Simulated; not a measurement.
# Cd5BiTlBa2, r2SCAN with spin-orbit coupling: a self-consistent calculation at fixed positions

Program: an electronic-structure code (development build), plane waves with its own PAW datasets. The cell is a known structure type with other elements put in, then strained and with its atoms displaced. It was generated, and needn't be a real material.

## Input

Lengths are in Å, energies in eV and positions fractional. Keys for the starting density, mixing and convergence are left out.

```yaml
crystal:
  lattice:
    - [4.585765, -0.017891, -0.017489]
    - [-0.017891, 4.585028, 0.004237]
    - [-0.043336, 0.010498, 11.375996]
  atoms:
    - { symbol: Cd, position: [0.500483, 0.49275, 6.3e-05] }
    - { symbol: Bi, position: [0.006133, 0.98768, 0.500821] }
    - { symbol: Cd, position: [0.497488, 6.4e-05, 0.50108] }
    - { symbol: Cd, position: [0.001296, 0.507524, 0.502668] }
    - { symbol: Tl, position: [0.994762, 0.002218, 4.9e-05] }
    - { symbol: Cd, position: [0.988707, 0.001267, 0.300495] }
    - { symbol: Cd, position: [0.993148, 0.995177, 0.700131] }
    - { symbol: Ba, position: [0.503537, 0.49803, 0.309031] }
    - { symbol: Ba, position: [0.492918, 0.503791, 0.692835] }
kpoints:
  mp_grid: { grid: [4, 4, 2], shift: [0.5, 0.0, 0.5] }
magnetization:
  noncollinear: true
  spin_orbit: true
scf:
  occupations: { method: methfessel_paxton, width: 0.0359 }
hamiltonian:
  pseudopotentials: { kind: paw_fr }
  xc: r2scan
basis:
  ecutwfc: 500
```

## Result

- Free energy: -76989.8827 eV per cell, -8554.4314 eV per atom (its zero depends on the PAW datasets)
- Energy extrapolated to zero smearing: -76989.8832 eV per cell
- Valence electrons: 148
- k-points at the start of the run: 16
- Spin: spinor wavefunctions, with every site's spin moment under 0.01 μB

Electrons near each atom are the smooth valence density's integral over a sphere (radii in Å: Cd 1.40, Bi 1.40, Tl 1.40, Ba 1.40). The spheres may overlap, only waves up to 11 Å⁻¹ are summed, and the values aren't ionic charges.

| Atom | Electrons |
|---|---|
| Cd 1 | 18.65 |
| Bi 2 | 14.46 |
| Cd 3 | 19.65 |
| Cd 4 | 19.66 |
| Tl 5 | 11.23 |
| Cd 6 | 19.18 |
| Cd 7 | 19.20 |
| Ba 8 | 7.53 |
| Ba 9 | 7.53 |

Long-wave Fourier components of the smooth valence density, as its integral over the cell times exp(-iG·r), in electrons:

| h k l | d, Å | Re | Im |
|---|---|---|---|
| 0 0 1 | 11.376 | -39.7 | 0.58 |
| 0 0 2 | 5.688 | 36.8 | -0.74 |
| 1 0 0 | 4.586 | 25.3 | 1.32 |
| 0 1 0 | 4.585 | 25.4 | 1.19 |
| 1 0 -1 | 4.264 | -24.1 | 0.38 |
| 0 1 1 | 4.255 | -24.1 | -2.69 |
| 0 1 -1 | 4.250 | -22.5 | -2.45 |
| 1 0 1 | 4.242 | -22.5 | 0.86 |
| 0 0 3 | 3.792 | 17.2 | 0.91 |
| 1 0 -2 | 3.583 | -14.5 | -1.33 |
| 0 1 2 | 3.573 | -14.5 | 0.56 |
| 0 1 -2 | 3.567 | -15.4 | 0.10 |
| 1 0 2 | 3.557 | -15.4 | -2.10 |
| 1 -1 0 | 3.255 | 37.8 | -0.69 |

This state isn't known to be the ground state.
